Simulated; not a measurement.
# O2GeCuCs2, a composed functional: a self-consistent calculation at fixed positions

Program: an electronic-structure code (development build), plane waves with its own PAW datasets. The cell is a crystal's, with a point defect. It was generated, and needn't be a real material.

## Input

Lengths are in Å, energies in eV and positions fractional. Keys for the starting density, mixing and convergence are left out.

```yaml
crystal:
  lattice:
    - [5.946169, 0.063102, -0.066154]
    - [2.918326, -5.153949, -0.0568]
    - [0.057037, -0.02357, -5.050011]
  atoms:
    - { symbol: O, position: [0.877718, 0.246706, 0.758653], spin: 0.0 }
    - { symbol: O, position: [0.126547, 0.735483, 0.267051], spin: 0.0 }
    - { symbol: Ge, position: [0.021369, 0.007191, 0.005297], spin: 0.0 }
    - { symbol: Cu, position: [0.974164, 0.994332, 0.500122], spin: 1.0 }
    - { symbol: Cs, position: [0.329345, 0.366836, 0.757028], spin: 0.0 }
    - { symbol: Cs, position: [0.677519, 0.662724, 0.260292], spin: 0.0 }
kpoints:
  mp_grid: { grid: [2, 2, 2], shift: [0, 0, 0] }
magnetization:
  spin_polarized: true
scf:
  occupations: { method: methfessel_paxton, width: 0.1116 }
hamiltonian:
  pseudopotentials: { kind: paw }
  xc: { preset: r2scan0, exx: 0.138 }
total_charge: -1
basis:
  ecutwfc: 500
```

## Result

The hybrid ran on the mesh above. Its free energy and density were then corrected to a 4×4×4 mesh, by adding the change that an r2SCAN run showed between the two meshes.

- Free energy: -23432.7941 eV per cell, -3905.4657 eV per atom (its zero depends on the PAW datasets)
- Valence electrons: 64
- k-points at the start of the run: 8
- Spin: collinear
- Total spin moment of the cell: about 0.8 μB

Electrons near each atom are the smooth valence density's integral over a sphere (radii in Å: O 0.95, Ge 1.40, Cu 1.40, Cs 1.40). The spheres may overlap, only waves up to 11 Å⁻¹ are summed, and the values aren't ionic charges. The spin moments are the program's own, from other spheres that don't overlap.

| Atom | Electrons | Spin moment, μB |
|---|---|---|
| O 1 | 5.79 | 0.10 |
| O 2 | 5.75 | 0.09 |
| Ge 3 | 13.75 | 0.04 |
| Cu 4 | 19.30 | 0.04 |
| Cs 5 | 6.73 | 0.02 |
| Cs 6 | 6.76 | 0.03 |

Long-wave Fourier components of the smooth valence density, as its integral over the cell times exp(-iG·r), in electrons:

| h k l | d, Å | Re | Im |
|---|---|---|---|
| 1 0 0 | 5.205 | 31.5 | 1.09 |
| 0 1 0 | 5.184 | 21.8 | 0.73 |
| 1 1 0 | 5.110 | 31.2 | 2.11 |
| 0 0 1 | 5.049 | -5.40 | -0.40 |
| 1 0 1 | 3.651 | -4.90 | -4.31 |
| 1 1 1 | 3.636 | -5.14 | -4.44 |
| 0 1 1 | 3.635 | 11.6 | -2.60 |
| 0 1 -1 | 3.600 | -21.1 | -1.79 |
| 1 0 -1 | 3.597 | -5.32 | -3.43 |
| 1 1 -1 | 3.549 | -5.12 | -6.03 |
| 1 -1 0 | 3.016 | 23.2 | 1.82 |
| 2 1 0 | 2.972 | 37.3 | 1.64 |
| 1 2 0 | 2.961 | 22.1 | -0.66 |
| 2 0 0 | 2.603 | 18.8 | 2.08 |

This state isn't known to be the ground state.
